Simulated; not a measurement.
# MnS, PBE +U: a self-consistent calculation at fixed positions

Program: an electronic-structure code (development build), plane waves with its own PAW datasets. The cell is a known structure type with other elements put in, at an estimated volume. It was generated, and needn't be a real material.

## Input

Lengths are in Å, energies in eV and positions fractional. Keys for the starting density, mixing and convergence are left out.

```yaml
crystal:
  lattice:
    - [0.0, 2.86991209, 2.86991209]
    - [2.86991209, 0.0, 2.86991209]
    - [2.86991209, 2.86991209, 0.0]
  atoms:
    - { symbol: Mn, position: [0.0, 0.0, 0.0], spin: 5.0 }
    - { symbol: S, position: [0.25, 0.25, 0.25] }
kpoints:
  mp_grid: { grid: [5, 5, 5], shift: [0.0, 0.0, 0.0] }
magnetization:
  spin_polarized: true
scf:
  occupations: { method: gaussian, width: 0.0968 }
hamiltonian:
  pseudopotentials: { kind: paw }
  xc: pbe
  hubbard:
    projectors: all-electron-ortho-atomic
    sites: [{ species: Mn, l: d, u_eff: 3.77 }]
basis:
  ecutwfc: 420
```

## Result

- Free energy: -4801.2368 eV per cell, -2400.6184 eV per atom (its zero depends on the PAW datasets)
- Energy extrapolated to zero smearing: -4801.2368 eV per cell
- Valence electrons: 21
- k-points at the start of the run: 10
- Spin: collinear
- Total spin moment of the cell: about 5.0 μB

Electrons near each atom are the smooth valence density's integral over a sphere (radii in Å: Mn 1.40, S 1.32). The spheres may overlap, only waves up to 11 Å⁻¹ are summed, and the values aren't ionic charges. The spin moments are the program's own, from other spheres that don't overlap.

| Atom | Electrons | Spin moment, μB |
|---|---|---|
| Mn 1 | 13.91 | 4.41 |
| S 2 | 5.44 | 0.04 |

Eigenvalues of the Hubbard occupation matrices (spin up; spin down):

- Mn 1 3d: 0.99 0.99 0.99 1.00 1.00; 0.02 0.02 0.07 0.07 0.07

Long-wave Fourier components of the smooth valence density, as its integral over the cell times exp(-iG·r), in electrons:

| h k l | d, Å | Re | Im |
|---|---|---|---|
| 0 0 1 | 3.314 | 10.8 | -3.15 |
| 0 1 0 | 3.314 | 10.8 | -3.15 |
| 1 0 0 | 3.314 | 10.8 | -3.15 |
| 1 1 1 | 3.314 | 10.8 | 3.15 |
| 0 1 1 | 2.870 | 7.57 | 0.00 |
| 1 0 1 | 2.870 | 7.57 | 0.00 |
| 1 1 0 | 2.870 | 7.57 | 0.00 |
| 0 1 -1 | 2.029 | 8.52 | 0.00 |
| 1 0 -1 | 2.029 | 8.52 | 0.00 |
| 1 1 2 | 2.029 | 8.52 | 0.00 |
| 1 2 1 | 2.029 | 8.52 | 0.00 |
| 1 -1 0 | 2.029 | 8.52 | 0.00 |
| 2 1 1 | 2.029 | 8.52 | 0.00 |
| 0 2 1 | 1.731 | 6.43 | 0.26 |

This state isn't known to be the ground state.
